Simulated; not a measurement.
# PrLi4F6K2, LDA: a self-consistent calculation at fixed positions

Program: an electronic-structure code (development build), plane waves with its own PAW datasets. The cell is a known structure type with other elements put in, at an estimated volume. It was generated, and needn't be a real material.

## Input

Lengths are in Å, energies in eV and positions fractional. Keys for the starting density, mixing and convergence are left out.

```yaml
crystal:
  lattice:
    - [6.46548, 0.0, 0.0]
    - [-3.23274, 5.599275, 0.0]
    - [0.0, 0.0, 5.572714]
  atoms:
    - { symbol: Pr, position: [0.0, 0.0, 0.0] }
    - { symbol: Li, position: [0.5, 0.5, 0.0] }
    - { symbol: Li, position: [0.5, 0.0, 0.0] }
    - { symbol: Li, position: [0.0, 0.5, 0.0] }
    - { symbol: F, position: [0.1592, 0.8408, 0.2164] }
    - { symbol: F, position: [0.1592, 0.3184, 0.2164] }
    - { symbol: F, position: [0.6816, 0.8408, 0.2164] }
    - { symbol: F, position: [0.8408, 0.1592, 0.7836] }
    - { symbol: F, position: [0.3184, 0.1592, 0.7836] }
    - { symbol: F, position: [0.8408, 0.6816, 0.7836] }
    - { symbol: K, position: [0.3333, 0.6667, 0.6259] }
    - { symbol: K, position: [0.6667, 0.3333, 0.3741] }
    - { symbol: Li, position: [0.0, 0.0, 0.5] }
kpoints:
  mp_grid: { grid: [3, 3, 3], shift: [0.0, 0.0, 0.5] }
magnetization:
  spin_polarized: false
scf:
  occupations: { method: gaussian, width: 0.0156 }
  lower_state_search: "off"
hamiltonian:
  pseudopotentials: { kind: paw }
  xc: lda
basis:
  ecutwfc: 420
```

## Result

- Free energy: -15322.6408 eV per cell, -1178.6647 eV per atom (its zero depends on the PAW datasets)
- Energy extrapolated to zero smearing: -15322.6330 eV per cell
- Valence electrons: 85
- k-points at the start of the run: 10
- Spin: not polarised

Electrons near each atom are the smooth valence density's integral over a sphere (radii in Å: Pr 1.40, Li 1.40, F 0.96, K 1.40). The spheres may overlap, only waves up to 11 Å⁻¹ are summed, and the values aren't ionic charges.

| Atom | Electrons |
|---|---|
| Pr 1 | 11.00 |
| Li 2 | 2.71 |
| Li 3 | 2.71 |
| Li 4 | 2.71 |
| F 5 | 6.69 |
| F 6 | 6.69 |
| F 7 | 6.69 |
| F 8 | 6.69 |
| F 9 | 6.69 |
| F 10 | 6.69 |
| K 11 | 7.88 |
| K 12 | 7.88 |
| Li 13 | 2.56 |

Long-wave Fourier components of the smooth valence density, as its integral over the cell times exp(-iG·r), in electrons:

| h k l | d, Å | Re | Im |
|---|---|---|---|
| 0 1 0 | 5.599 | 11.2 | 0.00 |
| 1 0 0 | 5.599 | 11.2 | 0.00 |
| 1 -1 0 | 5.599 | 11.1 | 0.00 |
| 0 0 1 | 5.573 | 12.9 | 0.00 |
| 0 1 1 | 3.950 | 11.3 | 0.00 |
| 0 1 -1 | 3.950 | 7.91 | 0.00 |
| 1 0 1 | 3.950 | 7.91 | 0.00 |
| 1 0 -1 | 3.950 | 11.3 | 0.00 |
| 1 -1 1 | 3.950 | 11.3 | 0.00 |
| 1 -1 -1 | 3.950 | 7.91 | 0.00 |
| 1 1 0 | 3.233 | 5.98 | 0.00 |
| 1 -2 0 | 3.233 | 5.98 | 0.00 |
| 2 -1 0 | 3.233 | 5.98 | 0.00 |
| 0 2 0 | 2.800 | -8.24 | 0.00 |

This state isn't known to be the ground state.
